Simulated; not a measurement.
# Rh6B2Tb2, PBE: a self-consistent calculation at fixed positions

Program: an electronic-structure code (development build), plane waves with its own PAW datasets. The cell is strained, with displaced atoms. It was generated, and needn't be a real material.

## Input

Lengths are in Å, energies in eV and positions fractional. Keys for the starting density, mixing and convergence are left out.

```yaml
crystal:
  lattice:
    - [8.52374, 0.040022, 0.069782]
    - [0.020011, 4.193581, 0.062592]
    - [0.034891, 0.062592, 4.225578]
  atoms:
    - { symbol: Rh, position: [0.99222, 0.482718, 0.484977] }
    - { symbol: Rh, position: [0.515879, 0.517209, 0.502484] }
    - { symbol: Rh, position: [0.261164, 0.997554, 0.482955] }
    - { symbol: Rh, position: [0.750387, 0.043337, 0.507286] }
    - { symbol: Rh, position: [0.25637, 0.519971, 0.993075] }
    - { symbol: Rh, position: [0.756854, 0.499216, 0.986047] }
    - { symbol: B, position: [0.276791, 0.536382, 0.460957] }
    - { symbol: B, position: [0.750499, 0.487992, 0.510908] }
    - { symbol: Tb, position: [0.993663, 0.033532, 0.038085] }
    - { symbol: Tb, position: [0.507038, 0.97704, 0.022467] }
kpoints:
  mp_grid: { grid: [2, 4, 4], shift: [0.0, 0.5, 0.5] }
magnetization:
  spin_polarized: false
scf:
  occupations: { method: fermi_dirac }
  lower_state_search: "off"
hamiltonian:
  pseudopotentials: { kind: paw }
  xc: pbe
basis:
  ecutwfc: 420
```

## Result

- Free energy: -58611.6203 eV per cell, -5861.1620 eV per atom (its zero depends on the PAW datasets)
- Energy extrapolated to zero smearing: -58610.6584 eV per cell
- Valence electrons: 146
- k-points at the start of the run: 16
- Spin: not polarised

Electrons near each atom are the smooth valence density's integral over a sphere (radii in Å: Rh 1.40, B 1.15, Tb 1.40). The spheres may overlap, only waves up to 11 Å⁻¹ are summed, and the values aren't ionic charges.

| Atom | Electrons |
|---|---|
| Rh 1 | 16.34 |
| Rh 2 | 16.55 |
| Rh 3 | 16.42 |
| Rh 4 | 16.57 |
| Rh 5 | 16.38 |
| Rh 6 | 16.48 |
| B 7 | 3.38 |
| B 8 | 3.72 |
| Tb 9 | 16.99 |
| Tb 10 | 16.98 |

Long-wave Fourier components of the smooth valence density, as its integral over the cell times exp(-iG·r), in electrons:

| h k l | d, Å | Re | Im |
|---|---|---|---|
| 1 0 0 | 8.523 | -1.41 | 3.93 |
| 2 0 0 | 4.261 | -1.98 | 3.39 |
| 0 0 1 | 4.224 | -2.25 | -5.93 |
| 0 1 0 | 4.192 | -2.49 | -2.43 |
| 1 0 1 | 3.809 | -1.89 | -3.49 |
| 1 1 0 | 3.775 | 4.97 | -9.05 |
| 1 0 -1 | 3.760 | 3.75 | 1.51 |
| 1 -1 0 | 3.748 | -6.57 | 6.29 |
| 2 0 1 | 3.025 | 4.48 | -5.06 |
| 0 1 1 | 3.020 | 3.75 | -2.23 |
| 2 1 0 | 3.002 | 5.11 | 0.76 |
| 2 0 -1 | 2.976 | 3.67 | 6.46 |
| 2 -1 0 | 2.975 | 4.12 | -0.20 |
| 0 1 -1 | 2.932 | 4.20 | 8.29 |

This state isn't known to be the ground state.
